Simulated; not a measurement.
# B2N2Dy, BLYP: a self-consistent calculation at fixed positions

Program: an electronic-structure code (development build), plane waves with its own PAW datasets. The cell is a known structure type with other elements put in, at an estimated volume. It was generated, and needn't be a real material.

## Input

Lengths are in Å, energies in eV and positions fractional. Keys for the starting density, mixing and convergence are left out.

```yaml
crystal:
  lattice:
    - [0.0, 3.493937, 0.0]
    - [3.493937, 0.0, 0.0]
    - [1.746968, 1.746968, -4.579531]
  atoms:
    - { symbol: B, position: [0.375, 0.375, 0.25] }
    - { symbol: B, position: [0.625, 0.625, 0.75] }
    - { symbol: "N", position: [0.75, 0.25, 0.5] }
    - { symbol: "N", position: [0.25, 0.75, 0.5] }
    - { symbol: Dy, position: [0.0, 0.0, 0.0] }
kpoints:
  mp_grid: { grid: [6, 6, 4], shift: [0.0, 0.0, 0.0] }
magnetization:
  spin_polarized: false
scf:
  occupations: { method: tetrahedron }
  lower_state_search: "off"
hamiltonian:
  pseudopotentials: { kind: paw }
  xc: blyp
basis:
  ecutwfc: 420
```

## Result

- Free energy: -11701.4226 eV per cell, -2340.2845 eV per atom (its zero depends on the PAW datasets)
- Valence electrons: 36
- k-points at the start of the run: 47
- Spin: not polarised

Electrons near each atom are the smooth valence density's integral over a sphere (radii in Å: B 1.15, N 1.02, Dy 1.40). The spheres may overlap, only waves up to 11 Å⁻¹ are summed, and the values aren't ionic charges.

| Atom | Electrons |
|---|---|
| B 1 | 2.44 |
| B 2 | 2.44 |
| N 3 | 4.55 |
| N 4 | 4.55 |
| Dy 5 | 18.02 |

Long-wave Fourier components of the smooth valence density, as its integral over the cell times exp(-iG·r), in electrons:

| h k l | d, Å | Re | Im |
|---|---|---|---|
| 0 0 1 | 4.580 | 7.57 | 0.00 |
| 0 1 0 | 3.264 | 11.3 | 0.00 |
| 0 1 1 | 3.264 | 11.3 | 0.00 |
| 1 0 0 | 3.264 | 11.3 | 0.00 |
| 1 0 1 | 3.264 | 11.3 | 0.00 |
| 1 1 1 | 2.471 | 7.04 | 0.00 |
| 1 -1 0 | 2.471 | 7.04 | 0.00 |
| 0 1 2 | 2.299 | 11.0 | 0.00 |
| 0 1 -1 | 2.299 | 11.0 | 0.00 |
| 1 0 2 | 2.299 | 11.0 | 0.00 |
| 1 0 -1 | 2.299 | 11.0 | 0.00 |
| 0 0 2 | 2.290 | 13.7 | 0.00 |
| 1 1 0 | 2.174 | 14.3 | 0.00 |
| 1 1 2 | 2.174 | 14.3 | 0.00 |

A later search on this cell and these settings reached a state 12 meV per atom lower, so the state above isn't the ground state.
